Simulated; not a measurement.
# Pb2Ti2O6, r2SCAN +U: a self-consistent calculation at fixed positions

Program: an electronic-structure code (development build), plane waves with its own PAW datasets. The cell matches entry 2107530 of the Crystallography Open Database, at 0.999 times its volume per atom.

## Input

Lengths are in Å, energies in eV and positions fractional. Keys for the starting density, mixing and convergence are left out.

```yaml
crystal:
  lattice:
    - [3.96226542, 3.96226542, 0.0]
    - [0.0, 3.96226542, 3.96226542]
    - [3.96226542, 0.0, 3.96226542]
  atoms:
    - { symbol: Pb, position: [0.0, 0.0, 0.0] }
    - { symbol: Pb, position: [0.5, 0.5, 0.5] }
    - { symbol: Ti, position: [0.25, 0.25, 0.25] }
    - { symbol: Ti, position: [0.75, 0.75, 0.75] }
    - { symbol: O, position: [0.0, 0.5, 0.0] }
    - { symbol: O, position: [0.5, 0.0, 0.5] }
    - { symbol: O, position: [0.0, 0.0, 0.5] }
    - { symbol: O, position: [0.5, 0.5, 0.0] }
    - { symbol: O, position: [0.0, 0.5, 0.5] }
    - { symbol: O, position: [0.5, 0.0, 0.0] }
kpoints:
  mp_grid: { grid: [4, 4, 4], shift: [0.0, 0.0, 0.0] }
magnetization:
  spin_polarized: true
scf:
  occupations: { method: fermi_dirac }
hamiltonian:
  pseudopotentials: { kind: paw }
  xc: r2scan
  hubbard: { projectors: atomic, sites: [{ species: Ti, l: d, u_eff: 1.33 }] }
basis:
  ecutwfc: 500
```

## Result

- Free energy: -32268.4868 eV per cell, -3226.8487 eV per atom (its zero depends on the PAW datasets)
- Energy extrapolated to zero smearing: -32268.4868 eV per cell
- Valence electrons: 88
- k-points at the start of the run: 8
- Spin: collinear, with every site's spin moment under 0.01 μB

Electrons near each atom are the smooth valence density's integral over a sphere (radii in Å: Pb 1.40, Ti 1.40, O 0.95). The spheres may overlap, only waves up to 11 Å⁻¹ are summed, and the values aren't ionic charges.

| Atom | Electrons |
|---|---|
| Pb 1 | 11.76 |
| Pb 2 | 11.76 |
| Ti 3 | 11.73 |
| Ti 4 | 11.73 |
| O 5 | 5.73 |
| O 6 | 5.73 |
| O 7 | 5.73 |
| O 8 | 5.73 |
| O 9 | 5.73 |
| O 10 | 5.73 |

Long-wave Fourier components of the smooth valence density, as its integral over the cell times exp(-iG·r), in electrons:

| h k l | d, Å | Re | Im |
|---|---|---|---|
| 1 1 0 | 3.962 | -8.67 | 0.00 |
| 0 1 1 | 3.962 | -8.67 | 0.00 |
| 1 0 1 | 3.962 | -8.67 | 0.00 |
| 0 1 -1 | 2.802 | 18.6 | 0.00 |
| 1 0 -1 | 2.802 | 18.6 | 0.00 |
| 1 2 1 | 2.802 | 18.6 | 0.00 |
| 1 -1 0 | 2.802 | 18.6 | 0.00 |
| 2 1 1 | 2.802 | 18.6 | 0.00 |
| 1 1 2 | 2.802 | 18.6 | 0.00 |
| 0 2 0 | 2.288 | 21.2 | 0.00 |
| 2 0 0 | 2.288 | 21.2 | 0.00 |
| 2 2 2 | 2.288 | 21.2 | 0.00 |
| 0 0 2 | 2.288 | 21.2 | 0.00 |
| 2 2 0 | 1.981 | 35.9 | 0.00 |

This state isn't known to be the ground state.
